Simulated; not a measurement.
# F2Ba2O2Pd, a composed functional: a self-consistent calculation at fixed positions

Program: an electronic-structure code (development build), plane waves with its own PAW datasets. The cell is strained, with displaced atoms. It was generated, and needn't be a real material.

## Input

Lengths are in Å, energies in eV and positions fractional. Keys for the starting density, mixing and convergence are left out.

```yaml
crystal:
  lattice:
    - [-0.060512, 3.960925, -0.04069]
    - [4.138701, -0.060512, 0.004731]
    - [2.031068, 2.019234, -6.879507]
  atoms:
    - { symbol: F, position: [0.770358, 0.253791, 0.476215] }
    - { symbol: F, position: [0.259723, 0.736732, 0.506892] }
    - { symbol: Ba, position: [0.373478, 0.34252, 0.264942] }
    - { symbol: Ba, position: [0.637315, 0.594262, 0.786813] }
    - { symbol: O, position: [0.559452, 0.028916, 0.980336] }
    - { symbol: O, position: [0.016241, 0.418092, 0.990411] }
    - { symbol: Pd, position: [0.980495, 0.974095, 0.027509] }
kpoints:
  mp_grid: { grid: [3, 3, 2], shift: [0, 0, 0] }
magnetization:
  spin_polarized: false
scf:
  occupations: { method: fermi_dirac }
hamiltonian:
  pseudopotentials: { kind: paw }
  xc:
    exchange: pbe
    correlation: pbe
    exx: { coeff: 0.389, omega: 0.264 }
basis:
  ecutwfc: 420
```

## Result

The hybrid ran on the mesh above. Its free energy and density were then corrected to a 5×5×3 mesh, by adding the change that a PBE run showed between the two meshes.

- Free energy: -21646.2434 eV per cell, -3092.3205 eV per atom (its zero depends on the PAW datasets)
- Valence electrons: 64
- k-points at the start of the run: 10
- Spin: not polarised

Electrons near each atom are the smooth valence density's integral over a sphere (radii in Å: F 0.96, Ba 1.40, O 0.95, Pd 1.40). The spheres may overlap, only waves up to 11 Å⁻¹ are summed, and the values aren't ionic charges.

| Atom | Electrons |
|---|---|
| F 1 | 6.78 |
| F 2 | 6.76 |
| Ba 3 | 7.45 |
| Ba 4 | 7.54 |
| O 5 | 5.87 |
| O 6 | 5.88 |
| Pd 7 | 18.09 |

Long-wave Fourier components of the smooth valence density, as the integral over the cell of the density times exp(-iG·r), in electrons:

| h k l | d, Å | Re | Im |
|---|---|---|---|
| 0 0 1 | 6.860 | 15.0 | -2.61 |
| 0 1 0 | 3.963 | 6.19 | -2.69 |
| 0 1 1 | 3.959 | 6.04 | -3.67 |
| 1 0 1 | 3.825 | 6.65 | 1.83 |
| 1 0 0 | 3.783 | 7.28 | 3.24 |
| 0 0 2 | 3.430 | 25.1 | 1.47 |
| 0 1 -1 | 3.071 | 17.5 | 2.09 |
| 0 1 2 | 3.065 | 18.2 | -4.92 |
| 1 0 2 | 3.024 | 13.3 | -3.37 |
| 1 0 -1 | 2.964 | 14.6 | 5.57 |
| 1 -1 0 | 2.904 | -1.27 | 2.89 |
| 1 1 1 | 2.819 | -1.59 | 1.21 |
| 1 -1 1 | 2.690 | 13.5 | -0.71 |
| 1 -1 -1 | 2.659 | 13.6 | 3.48 |

This state isn't known to be the ground state.
